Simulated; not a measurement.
# Bi2Se2Te, r2SCAN: a self-consistent calculation at fixed positions

Program: an electronic-structure code (development build), plane waves with its own PAW datasets. The cell is a crystal's, with a point defect. It was generated, and needn't be a real material.

## Input

Lengths are in Å, energies in eV and positions fractional. Keys for the starting density, mixing and convergence are left out.

```yaml
crystal:
  lattice:
    - [4.351435, 0.045312, -0.040832]
    - [-2.136476, 3.668565, 0.053589]
    - [-2.257442, 1.296691, 9.910268]
  atoms:
    - { symbol: Bi, position: [0.417234, 0.591468, 0.192357] }
    - { symbol: Bi, position: [0.648647, 0.433325, 0.810928] }
    - { symbol: Se, position: [0.173708, 0.754647, 0.636245] }
    - { symbol: Te, position: [0.79142, 0.209624, 0.359823] }
    - { symbol: Se, position: [0.998041, 0.995024, 0.006443] }
kpoints:
  mp_grid: { grid: [5, 5, 2], shift: [0.0, 0.5, 0.0] }
magnetization:
  spin_polarized: false
scf:
  occupations: { method: fermi_dirac }
  lower_state_search: "off"
hamiltonian:
  pseudopotentials: { kind: paw }
  xc: r2scan
basis:
  ecutwfc: 500
```

## Result

- Free energy: -42774.7710 eV per cell, -8554.9542 eV per atom (its zero depends on the PAW datasets)
- Energy extrapolated to zero smearing: -42774.7706 eV per cell
- Valence electrons: 78
- k-points at the start of the run: 26
- Spin: not polarised

Electrons near each atom are the smooth valence density's integral over a sphere (radii in Å: Bi 1.40, Se 1.40, Te 1.40). The spheres may overlap, only waves up to 11 Å⁻¹ are summed, and the values aren't ionic charges.

| Atom | Electrons |
|---|---|
| Bi 1 | 12.71 |
| Bi 2 | 12.57 |
| Se 3 | 14.84 |
| Te 4 | 14.09 |
| Se 5 | 14.97 |

Long-wave Fourier components of the smooth valence density, as its integral over the cell times exp(-iG·r), in electrons:

| h k l | d, Å | Re | Im |
|---|---|---|---|
| 0 0 1 | 9.876 | 5.78 | -0.75 |
| 0 0 2 | 4.938 | -7.36 | -1.81 |
| 1 0 0 | 3.749 | 6.88 | 2.82 |
| 1 -1 -1 | 3.696 | 2.55 | 3.11 |
| 1 0 -1 | 3.672 | -3.27 | -2.38 |
| 0 1 0 | 3.654 | -1.15 | 3.24 |
| 0 1 1 | 3.596 | -4.72 | -3.33 |
| 1 -1 0 | 3.580 | -1.65 | -1.55 |
| 1 0 1 | 3.359 | 6.79 | 5.53 |
| 1 -1 -2 | 3.354 | 9.98 | 0.94 |
| 0 0 3 | 3.292 | 14.6 | 0.53 |
| 0 1 -1 | 3.279 | 12.8 | 2.10 |
| 1 0 -2 | 3.199 | 45.8 | 0.31 |
| 0 1 2 | 3.159 | 47.1 | 0.18 |

This state isn't known to be the ground state.
